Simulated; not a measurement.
# Ca2H2Cl2, a composed functional: a self-consistent calculation at fixed positions

Program: an electronic-structure code (development build), plane waves with its own PAW datasets. The cell is strained, with displaced atoms. It was generated, and needn't be a real material.

## Input

Lengths are in Å, energies in eV and positions fractional. Keys for the starting density, mixing and convergence are left out.

```yaml
crystal:
  lattice:
    - [3.914258, 0.001159, -0.020009]
    - [0.001159, 3.862779, -0.013794]
    - [-0.035648, -0.024575, 6.959805]
  atoms:
    - { symbol: Ca, position: [0.007146, 0.575625, 0.163151] }
    - { symbol: Ca, position: [0.512411, 0.075669, 0.855215] }
    - { symbol: H, position: [0.013939, 0.048545, 0.044984] }
    - { symbol: H, position: [0.520444, 0.512078, 0.042198] }
    - { symbol: Cl, position: [0.029603, 0.568283, 0.6858] }
    - { symbol: Cl, position: [0.483628, 0.941078, 0.344659] }
kpoints:
  mp_grid: { grid: [5, 5, 3], shift: [0.0, 0.5, 0.5] }
magnetization:
  spin_polarized: false
scf:
  occupations: { method: fermi_dirac }
  lower_state_search: "off"
hamiltonian:
  pseudopotentials: { kind: paw }
  xc: { exchange: pbe, correlation: lda }
basis:
  ecutwfc: 420
```

## Result

- Free energy: -5913.3154 eV per cell, -985.5526 eV per atom (its zero depends on the PAW datasets)
- Energy extrapolated to zero smearing: -5913.3154 eV per cell
- Valence electrons: 36
- k-points at the start of the run: 38
- Spin: not polarised

Electrons near each atom are the smooth valence density's integral over a sphere (radii in Å: Ca 1.40, H 0.66, Cl 1.28). The spheres may overlap, only waves up to 11 Å⁻¹ are summed, and the values aren't ionic charges.

| Atom | Electrons |
|---|---|
| Ca 1 | 8.56 |
| Ca 2 | 8.40 |
| H 3 | 0.74 |
| H 4 | 0.74 |
| Cl 5 | 6.26 |
| Cl 6 | 6.29 |

Long-wave Fourier components of the smooth valence density, as its integral over the cell times exp(-iG·r), in electrons:

| h k l | d, Å | Re | Im |
|---|---|---|---|
| 0 0 1 | 6.959 | 5.76 | -0.61 |
| 1 0 0 | 3.914 | -0.04 | -1.13 |
| 0 1 0 | 3.863 | 0.05 | 3.50 |
| 0 0 2 | 3.480 | -7.37 | 0.46 |
| 1 0 -1 | 3.427 | 0.44 | 3.60 |
| 1 0 1 | 3.397 | -0.07 | -2.13 |
| 0 1 -1 | 3.388 | -4.53 | -4.25 |
| 0 1 1 | 3.367 | 3.99 | 0.26 |
| 1 1 0 | 2.750 | -12.7 | 5.23 |
| 1 -1 0 | 2.749 | -13.9 | -3.98 |
| 1 0 -2 | 2.614 | -1.32 | 14.5 |
| 0 1 -2 | 2.595 | -2.30 | -14.4 |
| 1 0 2 | 2.587 | -2.61 | -13.2 |
| 0 1 2 | 2.576 | 5.64 | 10.4 |

This state isn't known to be the ground state.
